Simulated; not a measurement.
# Cl12Mg6, r2SCAN: a self-consistent calculation at fixed positions

Program: an electronic-structure code (development build), plane waves with its own PAW datasets. The cell is a slab in vacuum. It was generated, and needn't be a real material.

## Input

Lengths are in Å, energies in eV and positions fractional. Keys for the starting density, mixing and convergence are left out.

```yaml
crystal:
  lattice:
    - [6.406567, 0.0, 0.0]
    - [-1.077928, -3.57909, 0.0]
    - [0.0, 0.0, 27.137837]
  atoms:
    - { symbol: Cl, position: [0.725577, 0.625464, 0.090658] }
    - { symbol: Cl, position: [0.624323, 0.035949, 0.212639] }
    - { symbol: Cl, position: [0.55406, 0.57828, 0.31891] }
    - { symbol: Cl, position: [0.437539, 0.014267, 0.446915] }
    - { symbol: Cl, position: [0.344793, 0.373056, 0.563201] }
    - { symbol: Cl, position: [0.238294, 0.860362, 0.675703] }
    - { symbol: Cl, position: [0.173641, 0.807702, 0.027516] }
    - { symbol: Cl, position: [0.033942, 0.308743, 0.151101] }
    - { symbol: Cl, position: [0.949971, 0.762459, 0.264006] }
    - { symbol: Cl, position: [0.868173, 0.172005, 0.373483] }
    - { symbol: Cl, position: [0.779658, 0.572906, 0.488974] }
    - { symbol: Cl, position: [0.660877, 0.051986, 0.611287] }
    - { symbol: Mg, position: [0.982922, 0.238174, 0.058457] }
    - { symbol: Mg, position: [0.841884, 0.677503, 0.172713] }
    - { symbol: Mg, position: [0.791404, 0.141965, 0.297014] }
    - { symbol: Mg, position: [0.598675, 0.524383, 0.406198] }
    - { symbol: Mg, position: [0.538543, 0.998331, 0.534704] }
    - { symbol: Mg, position: [0.424929, 0.525778, 0.635614] }
kpoints:
  mp_grid: { grid: [3, 5, 1], shift: [0.5, 0.0, 0.0] }
magnetization:
  spin_polarized: false
scf:
  occupations: { method: cold, width: 0.0172 }
  lower_state_search: "off"
hamiltonian:
  pseudopotentials: { kind: paw }
  xc: r2scan
basis:
  ecutwfc: 500
```

## Result

- Free energy: -24593.2137 eV per cell, -1366.2897 eV per atom (its zero depends on the PAW datasets)
- Energy extrapolated to zero smearing: -24593.2137 eV per cell
- Valence electrons: 144
- k-points at the start of the run: 8
- Spin: not polarised

Electrons near each atom are the smooth valence density's integral over a sphere (radii in Å: Cl 1.28, Mg 1.40). The spheres may overlap, only waves up to 11 Å⁻¹ are summed, and the values aren't ionic charges.

| Atom | Electrons |
|---|---|
| Cl 1 | 6.32 |
| Cl 2 | 6.33 |
| Cl 3 | 6.38 |
| Cl 4 | 6.38 |
| Cl 5 | 6.47 |
| Cl 6 | 6.28 |
| Cl 7 | 6.29 |
| Cl 8 | 6.40 |
| Cl 9 | 6.42 |
| Cl 10 | 6.38 |
| Cl 11 | 6.29 |
| Cl 12 | 6.41 |
| Mg 13 | 8.97 |
| Mg 14 | 9.34 |
| Mg 15 | 9.71 |
| Mg 16 | 9.14 |
| Mg 17 | 9.30 |
| Mg 18 | 9.59 |

Long-wave Fourier components of the smooth valence density, as its integral over the cell times exp(-iG·r), in electrons:

| h k l | d, Å | Re | Im |
|---|---|---|---|
| 0 0 1 | 27.138 | -31.9 | -42.7 |
| 0 0 2 | 13.569 | 8.44 | -30.4 |
| 0 0 3 | 9.046 | 8.75 | 1.05 |
| 0 0 4 | 6.785 | -10.3 | -9.98 |
| 1 0 0 | 6.134 | -10.6 | 29.5 |
| 1 0 1 | 5.983 | 77.5 | -24.7 |
| 1 0 -1 | 5.983 | 5.48 | 12.0 |
| 1 0 2 | 5.590 | -21.8 | -14.6 |
| 1 0 -2 | 5.590 | -1.20 | -5.20 |
| 0 0 5 | 5.428 | 1.98 | -13.0 |
| 1 0 3 | 5.077 | -0.16 | -24.6 |
| 1 0 -3 | 5.077 | 0.96 | 2.17 |
| 1 0 4 | 4.550 | 11.9 | -6.85 |
| 1 0 -4 | 4.550 | 2.15 | 1.72 |

This state isn't known to be the ground state.
